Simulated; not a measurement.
# Cu2Ga2Se4, r2SCAN: a self-consistent calculation at fixed positions

Program: an electronic-structure code (development build), plane waves with its own PAW datasets. The cell is disordered. It was generated, and needn't be a real material.

## Input

Lengths are in Å, energies in eV and positions fractional. Keys for the starting density, mixing and convergence are left out.

```yaml
crystal:
  lattice:
    - [5.520158, 0.439305, -1.150199]
    - [0.753668, 5.800992, 2.096876]
    - [-0.715738, -0.036052, 6.138702]
  atoms:
    - { symbol: Cu, position: [0.443635, 0.852598, 0.474817] }
    - { symbol: Cu, position: [0.349265, 0.123878, 0.94685] }
    - { symbol: Ga, position: [0.797596, 0.387941, 0.830919] }
    - { symbol: Ga, position: [0.074539, 0.574744, 0.533677] }
    - { symbol: Se, position: [0.452781, 0.333246, 0.416834] }
    - { symbol: Se, position: [0.932456, 0.89934, 0.783294] }
    - { symbol: Se, position: [0.957719, 0.21675, 0.349455] }
    - { symbol: Se, position: [0.453553, 0.639847, 0.971692] }
kpoints:
  mp_grid: { grid: [4, 3, 4], shift: [0.5, 0.0, 0.0] }
magnetization:
  spin_polarized: false
scf:
  occupations: { method: fermi_dirac }
  lower_state_search: "off"
hamiltonian:
  pseudopotentials: { kind: paw }
  xc: r2scan
basis:
  ecutwfc: 500
```

## Result

- Free energy: -42751.3496 eV per cell, -5343.9187 eV per atom (its zero depends on the PAW datasets)
- Energy extrapolated to zero smearing: -42751.2724 eV per cell
- Valence electrons: 128
- k-points at the start of the run: 24
- Spin: not polarised

Electrons near each atom are the smooth valence density's integral over a sphere (radii in Å: Cu 1.40, Ga 1.40, Se 1.40). The spheres may overlap, only waves up to 11 Å⁻¹ are summed, and the values aren't ionic charges.

| Atom | Electrons |
|---|---|
| Cu 1 | 17.98 |
| Cu 2 | 17.92 |
| Ga 3 | 11.65 |
| Ga 4 | 11.63 |
| Se 5 | 14.74 |
| Se 6 | 14.75 |
| Se 7 | 14.73 |
| Se 8 | 14.73 |

Long-wave Fourier components of the smooth valence density, as its integral over the cell times exp(-iG·r), in electrons:

| h k l | d, Å | Re | Im |
|---|---|---|---|
| 0 1 0 | 5.715 | 2.22 | -7.33 |
| 0 0 1 | 5.434 | -9.93 | 13.1 |
| 1 0 0 | 5.202 | -13.3 | -12.9 |
| 0 1 1 | 4.984 | -10.4 | 0.24 |
| 1 0 -1 | 4.755 | 0.13 | -8.26 |
| 1 1 0 | 4.428 | 3.15 | -14.6 |
| 1 -1 -1 | 3.858 | 3.65 | -17.3 |
| 1 1 -1 | 3.482 | 9.83 | -7.49 |
| 1 -1 0 | 3.447 | -4.32 | 0.06 |
| 1 1 1 | 3.385 | -4.08 | -8.34 |
| 0 1 -1 | 3.357 | 16.9 | -6.51 |
| 1 0 1 | 3.204 | -13.6 | 9.19 |
| 0 2 1 | 3.044 | 2.49 | -13.4 |
| 0 1 2 | 2.916 | 16.7 | 15.5 |

This state isn't known to be the ground state.
